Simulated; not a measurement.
# CoS4Mo2, PBE +U: a self-consistent calculation at fixed positions

Program: an electronic-structure code (development build), plane waves with its own PAW datasets. The cell matches entry 2106827 of the Crystallography Open Database, at 1.032 times its volume per atom.

## Input

Lengths are in Å, energies in eV and positions fractional. Keys for the starting density, mixing and convergence are left out.

```yaml
crystal:
  lattice:
    - [6.61557628, 1.65604182, 0.0]
    - [6.61557628, -1.65604182, 0.0]
    - [2.88134095, 0.0, -5.21738578]
  atoms:
    - { symbol: Co, position: [0.0, 0.0, 0.0], spin: 3, spin_axis: [-0.9668, -0.23408, -0.10252] }
    - { symbol: S, position: [0.3622, 0.3622, 0.2984] }
    - { symbol: S, position: [0.6378, 0.6378, 0.7016] }
    - { symbol: S, position: [0.1045, 0.1045, 0.2321] }
    - { symbol: S, position: [0.8955, 0.8955, 0.7679] }
    - { symbol: Mo, position: [0.2569, 0.2569, 0.7957], spin: 2, spin_axis: [0.52922, 0.77129, -0.35362] }
    - { symbol: Mo, position: [0.7431, 0.7431, 0.2043], spin: 2, spin_axis: [-0.18537, -0.13149, 0.97383] }
kpoints:
  mp_grid: { grid: [6, 6, 4], shift: [0.5, 0.5, 0.5] }
magnetization:
  noncollinear: true
  spin_orbit: false
scf:
  occupations: { method: fermi_dirac }
hamiltonian:
  pseudopotentials: { kind: paw }
  xc: pbe
  hubbard:
    projectors: all-electron-ortho-atomic
    sites: [{ species: Co, l: d, u_eff: 4.62 }]
basis:
  ecutwfc: 420
```

## Result

- Free energy: -18648.8676 eV per cell, -2664.1239 eV per atom (its zero depends on the PAW datasets)
- Energy extrapolated to zero smearing: -18648.8319 eV per cell
- Valence electrons: 69
- k-points at the start of the run: 144
- Spin: spinor wavefunctions
- Total spin moment of the cell: about (-1.7, -0.4, -0.2) μB

Electrons near each atom are the smooth valence density's integral over a sphere (radii in Å: Co 1.39, S 1.32, Mo 1.40). The spheres may overlap, only waves up to 11 Å⁻¹ are summed, and the values aren't ionic charges. The spin moments are the program's own, under a smooth weight round each atom that overlaps its neighbours', so an atom can show some of a neighbour's spin and they needn't add up to the total.

| Atom | Electrons | Spin moment (x, y, z), μB |
|---|---|---|
| Co 1 | 16.61 | -1.62, -0.39, -0.17 |
| S 2 | 5.46 | 0.00, 0.00, 0.00 |
| S 3 | 5.46 | 0.00, 0.00, 0.00 |
| S 4 | 5.55 | 0.00, 0.00, 0.00 |
| S 5 | 5.55 | 0.00, 0.00, 0.00 |
| Mo 6 | 12.77 | -0.03, -0.01, 0.00 |
| Mo 7 | 12.77 | -0.03, -0.01, 0.00 |

Eigenvalues of the Hubbard occupation matrices (spin and orbital together):

- Co 1 3d: 0.10 0.11 0.91 0.92 0.95 0.96 0.96 0.97 0.97 0.98

Long-wave Fourier components of the smooth valence density, as its integral over the cell times exp(-iG·r), in electrons:

| h k l | d, Å | Re | Im |
|---|---|---|---|
| 1 1 0 | 5.791 | -6.82 | 0.00 |
| 1 1 1 | 5.380 | 7.50 | 0.00 |
| 0 0 1 | 5.217 | 19.9 | 0.00 |
| 2 2 1 | 3.297 | 17.1 | 0.00 |
| 1 1 -1 | 3.185 | 10.2 | 0.00 |
| 0 1 0 | 3.184 | 13.0 | 0.00 |
| 1 0 0 | 3.184 | 13.0 | 0.00 |
| 1 1 2 | 2.978 | 19.8 | 0.00 |
| 2 2 0 | 2.896 | 18.0 | 0.00 |
| 0 1 1 | 2.895 | 21.2 | 0.00 |
| 1 0 1 | 2.895 | 21.2 | 0.00 |
| 2 2 2 | 2.690 | 9.25 | 0.00 |
| 0 0 2 | 2.609 | -6.20 | 0.00 |
| 1 2 1 | 2.608 | -6.98 | 0.00 |

This state isn't known to be the ground state.
